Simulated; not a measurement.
# W2Ag2Se2, PBE with spin-orbit coupling: a self-consistent calculation at fixed positions

Program: an electronic-structure code (development build), plane waves with its own PAW datasets. The cell is a known structure type with other elements put in, at an estimated volume. It was generated, and needn't be a real material.

## Input

Lengths are in Å, energies in eV and positions fractional. Keys for the starting density, mixing and convergence are left out.

```yaml
crystal:
  lattice:
    - [4.238681, 0.0, 0.0]
    - [0.0, 4.202541, 0.0]
    - [0.0, 0.0, 6.515487]
  atoms:
    - { symbol: W, position: [0.25, 0.75, 0.105], spin: 1, spin_axis: [1.0, 0.0, 0.0] }
    - { symbol: W, position: [0.75, 0.25, 0.895], spin: 1, spin_axis: [-0.5, 0.86602, 0.0] }
    - { symbol: Ag, position: [0.25, 0.25, 0.449] }
    - { symbol: Ag, position: [0.75, 0.75, 0.551] }
    - { symbol: Se, position: [0.25, 0.25, 0.873] }
    - { symbol: Se, position: [0.75, 0.75, 0.127] }
kpoints:
  mp_grid: { grid: [4, 4, 3], shift: [0.5, 0.5, 0.0] }
magnetization:
  noncollinear: true
  spin_orbit: true
scf:
  occupations: { method: fermi_dirac }
hamiltonian:
  pseudopotentials: { kind: paw_fr }
  xc: pbe
basis:
  ecutwfc: 420
```

## Result

- Free energy: -46934.2023 eV per cell, -7822.3671 eV per atom (its zero depends on the PAW datasets)
- Energy extrapolated to zero smearing: -46934.1111 eV per cell
- Valence electrons: 98
- k-points at the start of the run: 32
- Spin: spinor wavefunctions, with every site's spin moment under 0.01 μB

Electrons near each atom are the smooth valence density's integral over a sphere (radii in Å: W 1.40, Ag 1.40, Se 1.40). The spheres may overlap, only waves up to 11 Å⁻¹ are summed, and the values aren't ionic charges.

| Atom | Electrons |
|---|---|
| W 1 | 13.10 |
| W 2 | 13.10 |
| Ag 3 | 17.95 |
| Ag 4 | 17.95 |
| Se 5 | 16.18 |
| Se 6 | 16.18 |

Long-wave Fourier components of the smooth valence density, as its integral over the cell times exp(-iG·r), in electrons:

| h k l | d, Å | Re | Im |
|---|---|---|---|
| 0 0 1 | 6.516 | 6.40 | 0.00 |
| 1 0 1 | 3.553 | -2.54 | 0.00 |
| 1 0 -1 | 3.553 | 2.54 | 0.00 |
| 0 1 1 | 3.532 | 18.8 | 0.00 |
| 0 1 -1 | 3.532 | -18.8 | 0.00 |
| 0 0 2 | 3.258 | 24.8 | 0.00 |
| 1 1 0 | 2.984 | -32.1 | 0.00 |
| 1 -1 0 | 2.984 | 32.1 | 0.00 |
| 1 1 1 | 2.713 | 18.2 | 0.00 |
| 1 1 -1 | 2.713 | 18.2 | 0.00 |
| 1 -1 1 | 2.713 | -18.2 | 0.00 |
| 1 -1 -1 | 2.713 | -18.2 | 0.00 |
| 1 0 2 | 2.583 | 21.2 | 0.00 |
| 1 0 -2 | 2.583 | -21.2 | 0.00 |

This state isn't known to be the ground state.
